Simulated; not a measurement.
# Ni4O8Zn2, a composed functional: a self-consistent calculation at fixed positions

Program: an electronic-structure code (development build), plane waves with its own PAW datasets. The cell is disordered. It was generated, and needn't be a real material.

## Input

Lengths are in Å, energies in eV and positions fractional. Keys for the starting density, mixing and convergence are left out.

```yaml
crystal:
  lattice:
    - [5.779443, -0.676048, -0.488147]
    - [0.259718, 5.030877, 0.747525]
    - [-0.387911, -0.709378, 5.180542]
  atoms:
    - { symbol: Ni, position: [0.145457, 0.036981, 0.129175] }
    - { symbol: Ni, position: [0.97611, 0.682352, 0.567374] }
    - { symbol: Ni, position: [0.699974, 0.108539, 0.120604] }
    - { symbol: Ni, position: [0.552009, 0.604476, 0.148995] }
    - { symbol: O, position: [0.732337, 0.181688, 0.651585] }
    - { symbol: O, position: [0.068305, 0.443489, 0.924019] }
    - { symbol: O, position: [0.714415, 0.783235, 0.818844] }
    - { symbol: O, position: [0.972077, 0.112656, 0.475326] }
    - { symbol: O, position: [0.17517, 0.385041, 0.397012] }
    - { symbol: O, position: [0.619492, 0.503506, 0.5717] }
    - { symbol: O, position: [0.451343, 0.246229, 0.370513] }
    - { symbol: O, position: [0.934538, 0.651672, 0.135666] }
    - { symbol: Zn, position: [0.405022, 0.844499, 0.529853] }
    - { symbol: Zn, position: [0.365982, 0.275874, 0.779054] }
kpoints:
  mp_grid: { grid: [3, 4, 4], shift: [0.0, 0.0, 0.0] }
magnetization:
  spin_polarized: false
scf:
  occupations: { method: methfessel_paxton, width: 0.0211 }
  lower_state_search: "off"
hamiltonian:
  pseudopotentials: { kind: paw }
  xc: { exchange: { slater: 0.24, rpbe: 0.76 }, correlation: lyp }
basis:
  ecutwfc: 420
```

## Result

- Free energy: -34367.4725 eV per cell, -2454.8195 eV per atom (its zero depends on the PAW datasets)
- Energy extrapolated to zero smearing: -34367.4724 eV per cell
- Valence electrons: 144
- k-points at the start of the run: 26
- Spin: not polarised

Electrons near each atom are the smooth valence density's integral over a sphere (radii in Å: Ni 1.38, O 0.95, Zn 1.40). The spheres may overlap, only waves up to 11 Å⁻¹ are summed, and the values aren't ionic charges.

| Atom | Electrons |
|---|---|
| Ni 1 | 17.24 |
| Ni 2 | 17.23 |
| Ni 3 | 17.18 |
| Ni 4 | 17.27 |
| O 5 | 5.33 |
| O 6 | 5.37 |
| O 7 | 5.40 |
| O 8 | 5.37 |
| O 9 | 5.41 |
| O 10 | 5.45 |
| O 11 | 5.48 |
| O 12 | 5.34 |
| Zn 13 | 11.22 |
| Zn 14 | 11.27 |

Long-wave Fourier components of the smooth valence density, as its integral over the cell times exp(-iG·r), in electrons:

| h k l | d, Å | Re | Im |
|---|---|---|---|
| 1 0 0 | 5.765 | -3.32 | 5.32 |
| 0 0 1 | 5.191 | -1.12 | -15.0 |
| 0 1 0 | 5.078 | 2.90 | -0.36 |
| 1 0 -1 | 4.158 | -6.87 | 2.95 |
| 1 -1 0 | 3.962 | 13.0 | -9.56 |
| 1 1 0 | 3.675 | -2.45 | 4.13 |
| 0 1 -1 | 3.636 | 10.7 | -0.94 |
| 0 1 1 | 3.624 | 5.83 | -20.5 |
| 1 0 1 | 3.614 | -4.70 | 9.53 |
| 1 -1 -1 | 3.303 | 7.14 | 16.6 |
| 1 1 -1 | 3.138 | 19.4 | 12.1 |
| 1 -1 1 | 3.016 | 17.8 | 1.65 |
| 2 0 0 | 2.882 | 14.1 | -15.7 |
| 1 1 1 | 2.878 | -8.97 | -22.8 |

This state isn't known to be the ground state.
